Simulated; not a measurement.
# Gd3Se3, a composed functional: a self-consistent calculation at fixed positions

Program: an electronic-structure code (development build), plane waves with its own PAW datasets. The cell is a slab in vacuum. It was generated, and needn't be a real material.

## Input

Lengths are in Å, energies in eV and positions fractional. Keys for the starting density, mixing and convergence are left out.

```yaml
crystal:
  lattice:
    - [4.122855, 0.0, 0.0]
    - [-2.052601, 3.570388, 0.0]
    - [0.0, 0.0, 19.74561]
  atoms:
    - { symbol: Gd, position: [0.708904, 0.219726, 0.131701] }
    - { symbol: Gd, position: [0.43042, 0.562881, 0.308842] }
    - { symbol: Gd, position: [0.062542, 0.902946, 0.470171] }
    - { symbol: Se, position: [0.387017, 0.546337, 0.045859] }
    - { symbol: Se, position: [0.073807, 0.904762, 0.201242] }
    - { symbol: Se, position: [0.755666, 0.212759, 0.397397] }
kpoints:
  mp_grid: { grid: [5, 5, 1], shift: [0.0, 0.5, 0.0] }
magnetization:
  spin_polarized: false
scf:
  occupations: { method: methfessel_paxton, width: 0.0156 }
hamiltonian:
  pseudopotentials: { kind: paw }
  xc: { exchange: r2scan, correlation: pbe }
basis:
  ecutwfc: 500
```

## Result

- Free energy: -44454.1797 eV per cell, -7409.0300 eV per atom (its zero depends on the PAW datasets)
- Energy extrapolated to zero smearing: -44454.1798 eV per cell
- Valence electrons: 102
- k-points at the start of the run: 13
- Spin: not polarised

Electrons near each atom are the smooth valence density's integral over a sphere (radii in Å: Gd 1.40, Se 1.40). The spheres may overlap, only waves up to 11 Å⁻¹ are summed, and the values aren't ionic charges.

| Atom | Electrons |
|---|---|
| Gd 1 | 15.85 |
| Gd 2 | 15.85 |
| Gd 3 | 15.94 |
| Se 4 | 14.98 |
| Se 5 | 15.26 |
| Se 6 | 15.34 |

Long-wave Fourier components of the smooth valence density, as its integral over the cell times exp(-iG·r), in electrons:

| h k l | d, Å | Re | Im |
|---|---|---|---|
| 0 0 1 | 19.746 | -4.37 | -61.9 |
| 0 0 2 | 9.873 | 6.47 | -1.64 |
| 0 0 3 | 6.582 | -8.40 | -27.0 |
| 0 0 4 | 4.936 | -3.73 | 5.77 |
| 0 0 5 | 3.949 | 0.21 | -8.33 |
| 1 0 0 | 3.574 | -0.80 | 0.65 |
| 0 1 0 | 3.570 | 2.24 | -1.71 |
| 1 -1 0 | 3.567 | 3.43 | 0.82 |
| 1 0 1 | 3.517 | -12.0 | -2.42 |
| 1 0 -1 | 3.517 | -17.4 | -7.00 |
| 0 1 1 | 3.513 | -16.8 | -2.63 |
| 0 1 -1 | 3.513 | -11.7 | -0.37 |
| 1 -1 1 | 3.510 | 0.57 | 9.51 |
| 1 -1 -1 | 3.510 | -0.46 | 10.5 |

This state isn't known to be the ground state.
